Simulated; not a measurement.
# Ge2Hf2O8, r2SCAN: a self-consistent calculation at fixed positions

Program: an electronic-structure code (development build), plane waves with its own PAW datasets. The cell is strained, with displaced atoms. It was generated, and needn't be a real material.

## Input

Lengths are in Å, energies in eV and positions fractional. Keys for the starting density, mixing and convergence are left out.

```yaml
crystal:
  lattice:
    - [-0.000972, 4.72416, 0.018293]
    - [4.736235, -0.000972, 0.001019]
    - [2.366531, 2.341847, -5.037491]
  atoms:
    - { symbol: Ge, position: [0.006841, 0.987061, 0.992488] }
    - { symbol: Ge, position: [0.770456, 0.252494, 0.502285] }
    - { symbol: Hf, position: [0.485938, 0.497417, 0.004947] }
    - { symbol: Hf, position: [0.232421, 0.736751, 0.513541] }
    - { symbol: O, position: [0.253409, 0.362249, 0.838224] }
    - { symbol: O, position: [0.09938, 0.153401, 0.316127] }
    - { symbol: O, position: [0.902825, 0.799024, 0.839295] }
    - { symbol: O, position: [0.556973, 0.518542, 0.331958] }
    - { symbol: O, position: [0.511637, 0.907672, 0.661817] }
    - { symbol: O, position: [0.636656, 0.07436, 0.174859] }
    - { symbol: O, position: [0.858405, 0.425281, 0.669495] }
    - { symbol: O, position: [0.167199, 0.753918, 0.166811] }
kpoints:
  mp_grid: { grid: [4, 4, 4], shift: [0.5, 0.0, 0.5] }
magnetization:
  spin_polarized: false
scf:
  occupations: { method: fermi_dirac }
  lower_state_search: "off"
hamiltonian:
  pseudopotentials: { kind: paw }
  xc: r2scan
basis:
  ecutwfc: 500
```

## Result

- Free energy: -44631.6058 eV per cell, -3719.3005 eV per atom (its zero depends on the PAW datasets)
- Energy extrapolated to zero smearing: -44631.6058 eV per cell
- Valence electrons: 128
- k-points at the start of the run: 32
- Spin: not polarised

Electrons near each atom are the smooth valence density's integral over a sphere (radii in Å: Ge 1.40, Hf 1.40, O 0.95). The spheres may overlap, only waves up to 11 Å⁻¹ are summed, and the values aren't ionic charges.

| Atom | Electrons |
|---|---|
| Ge 1 | 15.43 |
| Ge 2 | 15.23 |
| Hf 3 | 24.46 |
| Hf 4 | 24.60 |
| O 5 | 5.95 |
| O 6 | 5.97 |
| O 7 | 6.00 |
| O 8 | 5.88 |
| O 9 | 5.94 |
| O 10 | 5.87 |
| O 11 | 6.02 |
| O 12 | 6.05 |

Long-wave Fourier components of the smooth valence density, as the integral over the cell of the density times exp(-iG·r), in electrons:

| h k l | d, Å | Re | Im |
|---|---|---|---|
| 0 0 1 | 5.047 | 0.65 | 1.16 |
| 1 0 0 | 4.292 | -5.10 | -11.4 |
| 0 1 0 | 4.288 | -11.0 | 10.8 |
| 0 1 1 | 4.287 | -9.02 | -9.14 |
| 1 0 1 | 4.266 | -11.4 | 8.27 |
| 1 -1 0 | 3.345 | -0.09 | 1.61 |
| 1 1 1 | 3.344 | -0.99 | 0.70 |
| 1 -1 -1 | 2.795 | 51.7 | 1.40 |
| 1 1 0 | 2.795 | 48.1 | 4.65 |
| 1 -1 1 | 2.782 | 50.1 | -4.30 |
| 1 1 2 | 2.780 | 50.2 | 2.14 |
| 1 0 -1 | 2.751 | -5.40 | -1.11 |
| 0 1 -1 | 2.744 | -0.64 | -1.32 |
| 0 1 2 | 2.742 | -3.04 | 4.03 |

This state isn't known to be the ground state.
